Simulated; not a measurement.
# CoSe4SnCu2, PBE: a self-consistent calculation at fixed positions

Program: an electronic-structure code (development build), plane waves with its own PAW datasets. The cell is a slab in vacuum. It was generated, and needn't be a real material.

## Input

Lengths are in Å, energies in eV and positions fractional. Keys for the starting density, mixing and convergence are left out.

```yaml
crystal:
  lattice:
    - [6.13561, 0.0, 0.0]
    - [2.813538, -6.21591, 0.0]
    - [0.0, 0.0, 14.917618]
  atoms:
    - { symbol: Co, position: [0.070096, 0.800343, 0.206259] }
    - { symbol: Se, position: [0.243779, 0.896963, 0.339654] }
    - { symbol: Se, position: [0.379667, 0.653815, 0.057148] }
    - { symbol: Se, position: [0.681589, 0.113807, 0.160289] }
    - { symbol: Se, position: [0.986746, 0.45653, 0.222949] }
    - { symbol: Sn, position: [0.5306, 0.95843, 0.031399] }
    - { symbol: Cu, position: [0.848635, 0.335812, 0.111065] }
    - { symbol: Cu, position: [0.382248, 0.163514, 0.29281] }
kpoints:
  mp_grid: { grid: [3, 3, 1], shift: [0.0, 0.5, 0.0] }
magnetization:
  spin_polarized: false
scf:
  occupations: { method: fermi_dirac }
  lower_state_search: "off"
hamiltonian:
  pseudopotentials: { kind: paw }
  xc: pbe
basis:
  ecutwfc: 420
```

## Result

- Free energy: -46273.4965 eV per cell, -5784.1871 eV per atom (its zero depends on the PAW datasets)
- Energy extrapolated to zero smearing: -46273.3002 eV per cell
- Valence electrons: 133
- k-points at the start of the run: 5
- Spin: not polarised

Electrons near each atom are the smooth valence density's integral over a sphere (radii in Å: Co 1.39, Se 1.40, Sn 1.40, Cu 1.40). The spheres may overlap, only waves up to 11 Å⁻¹ are summed, and the values aren't ionic charges.

| Atom | Electrons |
|---|---|
| Co 1 | 16.09 |
| Se 2 | 14.80 |
| Se 3 | 14.81 |
| Se 4 | 15.10 |
| Se 5 | 14.97 |
| Sn 6 | 12.10 |
| Cu 7 | 18.54 |
| Cu 8 | 18.17 |

Long-wave Fourier components of the smooth valence density, as its integral over the cell times exp(-iG·r), in electrons:

| h k l | d, Å | Re | Im |
|---|---|---|---|
| 0 0 1 | 14.918 | 44.5 | -96.5 |
| 0 0 2 | 7.459 | -30.1 | -36.4 |
| 0 1 0 | 6.216 | 16.7 | -4.90 |
| 0 1 1 | 5.738 | -16.7 | -11.8 |
| 0 1 -1 | 5.738 | 2.34 | 12.2 |
| 1 0 0 | 5.590 | -1.71 | -11.8 |
| 1 1 0 | 5.411 | 2.93 | -5.94 |
| 1 0 1 | 5.234 | -18.0 | 8.55 |
| 1 0 -1 | 5.234 | 4.50 | 30.4 |
| 1 1 1 | 5.087 | 10.6 | -0.75 |
| 1 1 -1 | 5.087 | 8.15 | -2.68 |
| 0 0 3 | 4.973 | 1.64 | -2.26 |
| 0 1 2 | 4.775 | -13.5 | 29.1 |
| 0 1 -2 | 4.775 | 1.95 | -3.93 |

This state isn't known to be the ground state.
